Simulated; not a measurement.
# F6TePb, r2SCAN: a self-consistent calculation at fixed positions

Program: an electronic-structure code (development build), plane waves with its own PAW datasets. The cell is a known structure type with other elements put in, at an estimated volume. It was generated, and needn't be a real material.

## Input

Lengths are in Å, energies in eV and positions fractional. Keys for the starting density, mixing and convergence are left out.

```yaml
crystal:
  lattice:
    - [0.0, 4.340227, 4.340227]
    - [4.340227, 0.0, 4.340227]
    - [4.340227, 4.340227, 0.0]
  atoms:
    - { symbol: F, position: [0.75, 0.25, 0.25] }
    - { symbol: F, position: [0.25, 0.75, 0.25] }
    - { symbol: F, position: [0.25, 0.75, 0.75] }
    - { symbol: F, position: [0.75, 0.25, 0.75] }
    - { symbol: F, position: [0.25, 0.25, 0.75] }
    - { symbol: F, position: [0.75, 0.75, 0.25] }
    - { symbol: Te, position: [0.5, 0.5, 0.5] }
    - { symbol: Pb, position: [0.0, 0.0, 0.0] }
kpoints:
  mp_grid: { grid: [4, 4, 4], shift: [0.0, 0.0, 0.0] }
magnetization:
  spin_polarized: false
scf:
  occupations: { method: gaussian, width: 0.0937 }
  lower_state_search: "off"
hamiltonian:
  pseudopotentials: { kind: paw }
  xc: r2scan
basis:
  ecutwfc: 500
```

## Result

- Free energy: -23772.9870 eV per cell, -2971.6234 eV per atom (its zero depends on the PAW datasets)
- Energy extrapolated to zero smearing: -23772.9870 eV per cell
- Valence electrons: 72
- k-points at the start of the run: 8
- Spin: not polarised

Electrons near each atom are the smooth valence density's integral over a sphere (radii in Å: F 0.96, Te 1.40, Pb 1.40). The spheres may overlap, only waves up to 11 Å⁻¹ are summed, and the values aren't ionic charges.

| Atom | Electrons |
|---|---|
| F 1 | 6.73 |
| F 2 | 6.73 |
| F 3 | 6.73 |
| F 4 | 6.73 |
| F 5 | 6.73 |
| F 6 | 6.73 |
| Te 7 | 13.72 |
| Pb 8 | 12.15 |

Long-wave Fourier components of the smooth valence density, as its integral over the cell times exp(-iG·r), in electrons:

| h k l | d, Å | Re | Im |
|---|---|---|---|
| 0 0 1 | 5.012 | -1.71 | 0.00 |
| 0 1 0 | 5.012 | -1.71 | 0.00 |
| 1 0 0 | 5.012 | -1.71 | 0.00 |
| 1 1 1 | 5.012 | -1.71 | 0.00 |
| 0 1 1 | 4.340 | 34.0 | 0.00 |
| 1 0 1 | 4.340 | 34.0 | 0.00 |
| 1 1 0 | 4.340 | 34.0 | 0.00 |
| 0 1 -1 | 3.069 | 5.80 | 0.00 |
| 1 0 -1 | 3.069 | 5.80 | 0.00 |
| 1 1 2 | 3.069 | 5.80 | 0.00 |
| 1 2 1 | 3.069 | 5.80 | 0.00 |
| 1 -1 0 | 3.069 | 5.80 | 0.00 |
| 2 1 1 | 3.069 | 5.80 | 0.00 |
| 0 1 2 | 2.617 | -1.68 | 0.00 |

This state isn't known to be the ground state.
